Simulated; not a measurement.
# Rh3Sc, a composed functional: a self-consistent calculation at fixed positions

Program: an electronic-structure code (development build), plane waves with its own PAW datasets. The cell is strained, with displaced atoms. It was generated, and needn't be a real material.

## Input

Lengths are in Å, energies in eV and positions fractional. Keys for the starting density, mixing and convergence are left out.

```yaml
crystal:
  lattice:
    - [3.802372, 0.095125, -0.104542]
    - [0.095125, 3.854443, -0.166631]
    - [-0.104542, -0.166631, 3.752505]
  atoms:
    - { symbol: Rh, position: [0.016888, 0.480186, 0.446126] }
    - { symbol: Rh, position: [0.508973, 0.039657, 0.489351] }
    - { symbol: Rh, position: [0.489671, 0.487284, 0.960493] }
    - { symbol: Sc, position: [0.995651, 0.961194, 0.945281] }
kpoints:
  mp_grid: { grid: [3, 3, 3], shift: [0, 0, 0] }
magnetization:
  spin_polarized: false
scf:
  occupations: { method: fermi_dirac }
hamiltonian:
  pseudopotentials: { kind: paw }
  xc:
    exchange: pbe
    correlation: pbe
    exx: { coeff: 0.482, omega: 0.321 }
basis:
  ecutwfc: 420
```

## Result

The hybrid ran on the mesh above. Its free energy and density were then corrected to a 5×5×5 mesh, by adding the change that a PBE run showed between the two meshes.

- Free energy: -21358.3953 eV per cell, -5339.5988 eV per atom (its zero depends on the PAW datasets)
- Valence electrons: 62
- k-points at the start of the run: 14
- Spin: not polarised

Electrons near each atom are the smooth valence density's integral over a sphere (radii in Å: Rh 1.40, Sc 1.40). The spheres may overlap, only waves up to 11 Å⁻¹ are summed, and the values aren't ionic charges.

| Atom | Electrons |
|---|---|
| Rh 1 | 16.72 |
| Rh 2 | 16.76 |
| Rh 3 | 16.75 |
| Sc 4 | 10.01 |

Long-wave Fourier components of the smooth valence density, as the integral over the cell of the density times exp(-iG·r), in electrons:

| h k l | d, Å | Re | Im |
|---|---|---|---|
| 0 1 0 | 3.840 | -5.68 | -3.88 |
| 1 0 0 | 3.795 | -5.19 | -1.23 |
| 0 0 1 | 3.738 | -5.21 | 0.59 |
| 0 1 -1 | 2.801 | -3.84 | 2.10 |
| 1 1 0 | 2.764 | -4.03 | 5.85 |
| 1 0 -1 | 2.735 | -3.37 | 3.04 |
| 1 -1 0 | 2.639 | -3.73 | -0.97 |
| 1 0 1 | 2.596 | -3.60 | -2.98 |
| 0 1 1 | 2.571 | -5.13 | 5.86 |
| 1 1 -1 | 2.336 | 28.7 | -6.84 |
| 1 -1 1 | 2.179 | 26.6 | 5.06 |
| 1 -1 -1 | 2.134 | 24.2 | -7.23 |
| 1 1 1 | 2.123 | 24.1 | 6.09 |
| 0 2 0 | 1.920 | 21.0 | 1.26 |

This state isn't known to be the ground state.
